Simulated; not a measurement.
# Fe6Al4In5Bi, r2SCAN: a self-consistent calculation at fixed positions

Program: an electronic-structure code (development build), plane waves with its own PAW datasets. The cell is a crystal's, with a point defect. It was generated, and needn't be a real material.

## Input

Lengths are in Å, energies in eV and positions fractional. Keys for the starting density, mixing and convergence are left out.

```yaml
crystal:
  lattice:
    - [5.026264, 0.055889, -0.018599]
    - [-1.2576, 6.755845, -0.009851]
    - [-2.274048, -2.132735, 7.654927]
  atoms:
    - { symbol: Fe, position: [0.04501, 0.291475, 0.415405] }
    - { symbol: Fe, position: [0.961575, 0.708172, 0.594461] }
    - { symbol: Fe, position: [0.117407, 0.293791, 0.072049] }
    - { symbol: Fe, position: [0.885249, 0.673172, 0.950647] }
    - { symbol: Fe, position: [0.361954, 0.012106, 0.226957] }
    - { symbol: Fe, position: [0.631525, 0.967923, 0.74322] }
    - { symbol: Al, position: [0.062433, 0.6583, 0.269481] }
    - { symbol: Al, position: [0.916175, 0.348976, 0.747989] }
    - { symbol: Al, position: [0.378006, 0.677228, 0.033559] }
    - { symbol: Al, position: [0.597452, 0.33622, 0.973505] }
    - { symbol: In, position: [0.263293, 0.036438, 0.528746] }
    - { symbol: In, position: [0.703015, 0.965525, 0.438631] }
    - { symbol: In, position: [0.556342, 0.411281, 0.360999] }
    - { symbol: In, position: [0.4085, 0.5913, 0.670922] }
    - { symbol: In, position: [0.821976, 0.019986, 0.122709] }
    - { symbol: Bi, position: [0.160529, 0.969469, 0.867799] }
kpoints:
  mp_grid: { grid: [4, 3, 3], shift: [0.5, 0.5, 0.0] }
magnetization:
  spin_polarized: false
scf:
  occupations: { method: cold, width: 0.1645 }
  lower_state_search: "off"
hamiltonian:
  pseudopotentials: { kind: paw }
  xc: r2scan
basis:
  ecutwfc: 500
```

## Result

- Free energy: -69536.9347 eV per cell, -4346.0584 eV per atom (its zero depends on the PAW datasets)
- Energy extrapolated to zero smearing: -69536.9489 eV per cell
- Valence electrons: 188
- k-points at the start of the run: 18
- Spin: not polarised

Electrons near each atom are the smooth valence density's integral over a sphere (radii in Å: Fe 1.40, Al 1.40, In 1.40, Bi 1.40). The spheres may overlap, only waves up to 11 Å⁻¹ are summed, and the values aren't ionic charges.

| Atom | Electrons |
|---|---|
| Fe 1 | 15.79 |
| Fe 2 | 15.87 |
| Fe 3 | 15.87 |
| Fe 4 | 15.93 |
| Fe 5 | 16.12 |
| Fe 6 | 15.93 |
| Al 7 | 1.96 |
| Al 8 | 1.97 |
| Al 9 | 2.21 |
| Al 10 | 2.07 |
| In 11 | 11.97 |
| In 12 | 12.02 |
| In 13 | 11.66 |
| In 14 | 11.72 |
| In 15 | 11.89 |
| Bi 16 | 13.24 |

Long-wave Fourier components of the smooth valence density, as its integral over the cell times exp(-iG·r), in electrons:

| h k l | d, Å | Re | Im |
|---|---|---|---|
| 0 0 1 | 7.642 | -9.96 | -0.51 |
| 0 1 0 | 6.522 | 33.1 | 1.89 |
| 0 1 -1 | 5.784 | 38.2 | 4.03 |
| 1 0 -1 | 4.742 | 20.9 | -0.67 |
| 1 0 0 | 4.677 | 18.0 | -3.83 |
| 0 1 1 | 4.412 | -32.5 | -1.07 |
| 1 -1 0 | 4.336 | 8.99 | -0.15 |
| 1 -1 -1 | 3.994 | -0.21 | -1.95 |
| 0 0 2 | 3.821 | 12.2 | -2.95 |
| 0 1 -2 | 3.766 | -25.5 | -0.92 |
| 1 1 -1 | 3.695 | 10.2 | -5.97 |
| 1 0 -2 | 3.593 | 48.2 | 3.20 |
| 1 -1 1 | 3.582 | 10.7 | -3.75 |
| 1 0 1 | 3.509 | 5.15 | 1.14 |

This state isn't known to be the ground state.
